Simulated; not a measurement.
# Na2S, PBE: a self-consistent calculation at fixed positions

Program: an electronic-structure code (development build), plane waves with its own PAW datasets. The cell is a known structure type with other elements put in, at an estimated volume. It was generated, and needn't be a real material.

## Input

Lengths are in Å, energies in eV and positions fractional. Keys for the starting density, mixing and convergence are left out.

```yaml
crystal:
  lattice:
    - [0.0, 3.477726, 0.0]
    - [3.477726, 0.0, 0.0]
    - [1.738863, 1.738863, -6.11153]
  atoms:
    - { symbol: Na, position: [0.34, 0.34, 0.32] }
    - { symbol: Na, position: [0.66, 0.66, 0.68] }
    - { symbol: S, position: [0.0, 0.0, 0.0] }
kpoints:
  mp_grid: { grid: [5, 5, 3], shift: [0.5, 0.5, 0.5] }
magnetization:
  spin_polarized: false
scf:
  occupations: { method: fermi_dirac }
  lower_state_search: "off"
hamiltonian:
  pseudopotentials: { kind: paw }
  xc: pbe
basis:
  ecutwfc: 420
```

## Result

- Free energy: -3875.7788 eV per cell, -1291.9263 eV per atom (its zero depends on the PAW datasets)
- Energy extrapolated to zero smearing: -3875.7353 eV per cell
- Valence electrons: 24
- k-points at the start of the run: 24
- Spin: not polarised

Electrons near each atom are the smooth valence density's integral over a sphere (radii in Å: Na 1.40, S 1.32). The spheres may overlap, only waves up to 11 Å⁻¹ are summed, and the values aren't ionic charges.

| Atom | Electrons |
|---|---|
| Na 1 | 8.23 |
| Na 2 | 8.23 |
| S 3 | 5.05 |

Long-wave Fourier components of the smooth valence density, as its integral over the cell times exp(-iG·r), in electrons:

| h k l | d, Å | Re | Im |
|---|---|---|---|
| 0 0 1 | 6.112 | -1.68 | 0.00 |
| 0 1 0 | 3.345 | -4.29 | 0.00 |
| 0 1 1 | 3.345 | -4.29 | 0.00 |
| 1 0 0 | 3.345 | -4.29 | 0.00 |
| 1 0 1 | 3.345 | -4.29 | 0.00 |
| 0 0 2 | 3.056 | -5.93 | 0.00 |
| 0 1 2 | 2.645 | 14.4 | 0.00 |
| 0 1 -1 | 2.645 | 14.4 | 0.00 |
| 1 0 2 | 2.645 | 14.4 | 0.00 |
| 1 0 -1 | 2.645 | 14.4 | 0.00 |
| 1 1 1 | 2.459 | 13.8 | 0.00 |
| 1 -1 0 | 2.459 | 13.8 | 0.00 |
| 1 1 0 | 2.281 | -3.71 | 0.00 |
| 1 1 2 | 2.281 | -3.70 | 0.00 |

This state isn't known to be the ground state.
